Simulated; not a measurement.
# Pt4Ge4, PBE: a self-consistent calculation at fixed positions

Program: an electronic-structure code (development build), plane waves with its own PAW datasets. The cell is a known structure type with other elements put in, then strained and with its atoms displaced. It was generated, and needn't be a real material.

## Input

Lengths are in Å, energies in eV and positions fractional. Keys for the starting density, mixing and convergence are left out.

```yaml
crystal:
  lattice:
    - [6.266653, -0.004179, 0.035795]
    - [-0.003733, 5.779496, -0.069591]
    - [0.019889, -0.043285, 3.567671]
  atoms:
    - { symbol: Pt, position: [0.199643, 0.99502, 0.238087] }
    - { symbol: Pt, position: [0.796553, 0.963024, 0.78052] }
    - { symbol: Pt, position: [0.690475, 0.471787, 0.73104] }
    - { symbol: Pt, position: [0.309467, 0.514391, 0.207836] }
    - { symbol: Ge, position: [0.609953, 0.207707, 0.262855] }
    - { symbol: Ge, position: [0.414738, 0.78574, 0.764674] }
    - { symbol: Ge, position: [0.091995, 0.293978, 0.692971] }
    - { symbol: Ge, position: [0.931151, 0.711047, 0.211818] }
kpoints:
  mp_grid: { grid: [3, 3, 5], shift: [0.5, 0.5, 0.5] }
magnetization:
  spin_polarized: false
scf:
  occupations: { method: cold, width: 0.2106 }
  lower_state_search: "off"
hamiltonian:
  pseudopotentials: { kind: paw }
  xc: pbe
basis:
  ecutwfc: 420
```

## Result

- Free energy: -67274.2390 eV per cell, -8409.2799 eV per atom (its zero depends on the PAW datasets)
- Energy extrapolated to zero smearing: -67274.2380 eV per cell
- Valence electrons: 128
- k-points at the start of the run: 23
- Spin: not polarised

Electrons near each atom are the smooth valence density's integral over a sphere (radii in Å: Pt 1.40, Ge 1.40). The spheres may overlap, only waves up to 11 Å⁻¹ are summed, and the values aren't ionic charges.

| Atom | Electrons |
|---|---|
| Pt 1 | 17.24 |
| Pt 2 | 17.28 |
| Pt 3 | 17.24 |
| Pt 4 | 17.27 |
| Ge 5 | 13.32 |
| Ge 6 | 13.39 |
| Ge 7 | 13.11 |
| Ge 8 | 13.40 |

Long-wave Fourier components of the smooth valence density, as its integral over the cell times exp(-iG·r), in electrons:

| h k l | d, Å | Re | Im |
|---|---|---|---|
| 1 0 0 | 6.266 | -0.64 | 0.11 |
| 0 1 0 | 5.778 | -0.48 | 2.96 |
| 1 -1 0 | 4.250 | 5.79 | -0.22 |
| 1 1 0 | 4.246 | 11.4 | 2.31 |
| 0 0 1 | 3.567 | 4.04 | -0.22 |
| 2 0 0 | 3.133 | -18.1 | -3.02 |
| 1 0 1 | 3.115 | -22.0 | -3.10 |
| 1 0 -1 | 3.085 | 20.4 | 1.46 |
| 0 1 -1 | 3.068 | 1.78 | 9.42 |
| 0 1 1 | 3.003 | 1.56 | 6.85 |
| 0 2 0 | 2.889 | 7.04 | 7.02 |
| 1 -1 1 | 2.767 | -26.7 | 3.93 |
| 2 -1 0 | 2.756 | 31.6 | -3.87 |
| 2 1 0 | 2.753 | -36.9 | 2.69 |

This state isn't known to be the ground state.
